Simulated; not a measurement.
# Li2Se, a composed functional: a self-consistent calculation at fixed positions

Program: an electronic-structure code (development build), plane waves with its own PAW datasets. The cell matches entry 1011373 of the Crystallography Open Database, at 0.994 times its volume per atom.

## Input

Lengths are in Å, energies in eV and positions fractional. Keys for the starting density, mixing and convergence are left out.

```yaml
crystal:
  lattice:
    - [0.0, 2.996559, 2.996559]
    - [2.996559, 0.0, 2.996559]
    - [2.996559, 2.996559, 0.0]
  atoms:
    - { symbol: Li, position: [0.25, 0.25, 0.25] }
    - { symbol: Li, position: [0.75, 0.75, 0.75] }
    - { symbol: Se, position: [0.0, 0.0, 0.0] }
kpoints:
  mp_grid: { grid: [3, 3, 3], shift: [0, 0, 0] }
magnetization:
  spin_polarized: false
scf:
  occupations: { method: fermi_dirac, width: 0.0584 }
hamiltonian:
  pseudopotentials: { kind: paw }
  xc:
    exchange: pbe
    correlation: pbe
    exx: { coeff: 0.393, omega: 0.299 }
basis:
  ecutwfc: 420
```

## Result

The hybrid ran on the mesh above. Its free energy and density were then corrected to a 5×5×5 mesh, by adding the change that a PBE run showed between the two meshes.

- Free energy: -5885.1760 eV per cell, -1961.7253 eV per atom (its zero depends on the PAW datasets)
- Valence electrons: 22
- k-points at the start of the run: 4
- Spin: not polarised

Electrons near each atom are the smooth valence density's integral over a sphere (radii in Å: Li 1.40, Se 1.40). The spheres may overlap, only waves up to 11 Å⁻¹ are summed, and the values aren't ionic charges.

| Atom | Electrons |
|---|---|
| Li 1 | 2.79 |
| Li 2 | 2.79 |
| Se 3 | 15.20 |

Long-wave Fourier components of the smooth valence density, as its integral over the cell times exp(-iG·r), in electrons:

| h k l | d, Å | Re | Im |
|---|---|---|---|
| 0 0 1 | 3.460 | 12.0 | 0.00 |
| 0 1 0 | 3.460 | 12.0 | 0.00 |
| 1 0 0 | 3.460 | 12.0 | 0.00 |
| 1 1 1 | 3.460 | 12.0 | 0.00 |
| 0 1 1 | 2.997 | 7.26 | 0.00 |
| 1 0 1 | 2.997 | 7.26 | 0.00 |
| 1 1 0 | 2.997 | 7.26 | 0.00 |
| 0 1 -1 | 2.119 | 11.2 | 0.00 |
| 1 0 -1 | 2.119 | 11.2 | 0.00 |
| 1 1 2 | 2.119 | 11.2 | 0.00 |
| 1 2 1 | 2.119 | 11.2 | 0.00 |
| 1 -1 0 | 2.119 | 11.2 | 0.00 |
| 2 1 1 | 2.119 | 11.2 | 0.00 |
| 1 1 -1 | 1.807 | 6.90 | 0.00 |

This state isn't known to be the ground state.
